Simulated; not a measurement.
# O8Pb2Ba4, a composed functional: a self-consistent calculation at fixed positions

Program: an electronic-structure code (development build), plane waves with its own PAW datasets. The cell is strained, with displaced atoms. It was generated, and needn't be a real material.

## Input

Lengths are in Å, energies in eV and positions fractional. Keys for the starting density, mixing and convergence are left out.

```yaml
crystal:
  lattice:
    - [-2.205763, 2.22732, 6.7047]
    - [4.339882, -0.018996, -0.0171]
    - [-0.037993, 8.684675, 0.06061]
  atoms:
    - { symbol: O, position: [0.978376, 0.958278, 0.254512] }
    - { symbol: O, position: [0.991728, 0.992737, 0.748396] }
    - { symbol: O, position: [0.993038, 0.480275, 0.00146] }
    - { symbol: O, position: [0.018181, 0.487858, 0.503669] }
    - { symbol: Pb, position: [0.001898, 0.999405, 0.989406] }
    - { symbol: Pb, position: [0.005129, 0.0114, 0.513938] }
    - { symbol: Ba, position: [0.737745, 0.409176, 0.317981] }
    - { symbol: Ba, position: [0.724734, 0.385063, 0.825969] }
    - { symbol: Ba, position: [0.285999, 0.636419, 0.195189] }
    - { symbol: Ba, position: [0.31419, 0.678602, 0.671605] }
    - { symbol: O, position: [0.33803, 0.171064, 0.920932] }
    - { symbol: O, position: [0.304035, 0.158794, 0.414052] }
    - { symbol: O, position: [0.663568, 0.828877, 0.603658] }
    - { symbol: O, position: [0.700061, 0.859485, 0.079835] }
kpoints:
  mp_grid: { grid: [3, 5, 3], shift: [0.0, 0.5, 0.5] }
magnetization:
  spin_polarized: false
scf:
  occupations: { method: fermi_dirac }
  lower_state_search: "off"
hamiltonian:
  pseudopotentials: { kind: paw }
  xc: { exchange: pbe, correlation: pbe }
basis:
  ecutwfc: 420
```

## Result

- Free energy: -52156.9479 eV per cell, -3725.4963 eV per atom (its zero depends on the PAW datasets)
- Energy extrapolated to zero smearing: -52156.9478 eV per cell
- Valence electrons: 116
- k-points at the start of the run: 23
- Spin: not polarised

Electrons near each atom are the smooth valence density's integral over a sphere (radii in Å: O 0.95, Pb 1.40, Ba 1.40). The spheres may overlap, only waves up to 11 Å⁻¹ are summed, and the values aren't ionic charges.

| Atom | Electrons |
|---|---|
| O 1 | 5.63 |
| O 2 | 5.74 |
| O 3 | 5.67 |
| O 4 | 5.69 |
| Pb 5 | 12.34 |
| Pb 6 | 12.45 |
| Ba 7 | 7.40 |
| Ba 8 | 7.40 |
| Ba 9 | 7.36 |
| Ba 10 | 7.41 |
| O 11 | 5.53 |
| O 12 | 5.63 |
| O 13 | 5.58 |
| O 14 | 5.62 |

Long-wave Fourier components of the smooth valence density, as the integral over the cell of the density times exp(-iG·r), in electrons:

| h k l | d, Å | Re | Im |
|---|---|---|---|
| 0 0 1 | 8.225 | -0.32 | 1.85 |
| 1 0 0 | 6.680 | 30.6 | 0.96 |
| 1 0 1 | 6.261 | -0.72 | 2.35 |
| 1 0 -1 | 4.523 | 0.74 | 4.00 |
| 1 0 2 | 4.146 | 18.7 | -1.41 |
| 1 -1 0 | 4.137 | 18.4 | 0.33 |
| 0 1 0 | 4.118 | 15.8 | 2.04 |
| 0 0 2 | 4.112 | 14.7 | -0.41 |
| 1 -1 1 | 3.862 | -1.12 | -0.91 |
| 0 1 1 | 3.828 | 0.78 | 1.49 |
| 0 1 -1 | 3.552 | 0.20 | -3.66 |
| 1 -1 -1 | 3.549 | 1.01 | -2.43 |
| 2 0 1 | 3.513 | 0.90 | 7.12 |
| 2 0 0 | 3.340 | 8.42 | 3.47 |

This state isn't known to be the ground state.
